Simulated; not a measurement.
# IrCd2Na3Se6, PBE: a self-consistent calculation at fixed positions

Program: an electronic-structure code (development build), plane waves with its own PAW datasets. The cell is a known structure type with other elements put in, at an estimated volume. It was generated, and needn't be a real material.

## Input

Lengths are in Å, energies in eV and positions fractional. Keys for the starting density, mixing and convergence are left out.

```yaml
crystal:
  lattice:
    - [3.332799, 5.757509, 0.0]
    - [3.332799, -5.757509, 0.0]
    - [2.284747, 0.0, -6.29437]
  atoms:
    - { symbol: Ir, position: [0.0, 0.0, 0.0] }
    - { symbol: Cd, position: [0.66744, 0.33256, 0.0] }
    - { symbol: Cd, position: [0.33256, 0.66744, 0.0] }
    - { symbol: Na, position: [0.5, 0.5, 0.5] }
    - { symbol: Na, position: [0.8322, 0.1678, 0.5] }
    - { symbol: Na, position: [0.1678, 0.8322, 0.5] }
    - { symbol: Se, position: [0.6362, 0.9292, 0.2153] }
    - { symbol: Se, position: [0.0708, 0.3638, 0.7847] }
    - { symbol: Se, position: [0.3638, 0.0708, 0.7847] }
    - { symbol: Se, position: [0.9292, 0.6362, 0.2153] }
    - { symbol: Se, position: [0.7788, 0.7788, 0.7946] }
    - { symbol: Se, position: [0.2212, 0.2212, 0.2054] }
kpoints:
  mp_grid: { grid: [3, 3, 3], shift: [0.5, 0.5, 0.0] }
magnetization:
  spin_polarized: false
scf:
  occupations: { method: fermi_dirac, width: 0.1354 }
  lower_state_search: "off"
hamiltonian:
  pseudopotentials: { kind: paw }
  xc: pbe
basis:
  ecutwfc: 420
```

## Result

- Free energy: -65723.4407 eV per cell, -5476.9534 eV per atom (its zero depends on the PAW datasets)
- Energy extrapolated to zero smearing: -65723.2175 eV per cell
- Valence electrons: 180
- k-points at the start of the run: 10
- Spin: not polarised

Electrons near each atom are the smooth valence density's integral over a sphere (radii in Å: Ir 1.40, Cd 1.40, Na 1.40, Se 1.40). The spheres may overlap, only waves up to 11 Å⁻¹ are summed, and the values aren't ionic charges.

| Atom | Electrons |
|---|---|
| Ir 1 | 16.58 |
| Cd 2 | 18.79 |
| Cd 3 | 18.79 |
| Na 4 | 8.41 |
| Na 5 | 8.38 |
| Na 6 | 8.38 |
| Se 7 | 15.24 |
| Se 8 | 15.24 |
| Se 9 | 15.24 |
| Se 10 | 15.24 |
| Se 11 | 15.25 |
| Se 12 | 15.25 |

Long-wave Fourier components of the smooth valence density, as its integral over the cell times exp(-iG·r), in electrons:

| h k l | d, Å | Re | Im |
|---|---|---|---|
| 0 0 1 | 6.294 | 46.9 | 0.00 |
| 1 -1 0 | 5.758 | 9.62 | 0.00 |
| 0 1 0 | 5.504 | 8.90 | 0.00 |
| 1 0 0 | 5.504 | 8.90 | 0.00 |
| 0 1 1 | 4.942 | 5.64 | 0.00 |
| 1 0 1 | 4.942 | 5.64 | 0.00 |
| 1 -1 1 | 4.248 | 0.71 | 0.00 |
| 1 -1 -1 | 4.248 | 0.71 | 0.00 |
| 0 1 -1 | 3.638 | -5.93 | 0.00 |
| 1 0 -1 | 3.638 | -5.93 | 0.00 |
| 1 1 1 | 3.288 | 13.6 | 0.00 |
| 1 -2 0 | 3.273 | 13.9 | 0.00 |
| 2 -1 0 | 3.273 | 13.9 | 0.00 |
| 0 1 2 | 3.172 | -12.5 | 0.00 |

This state isn't known to be the ground state.
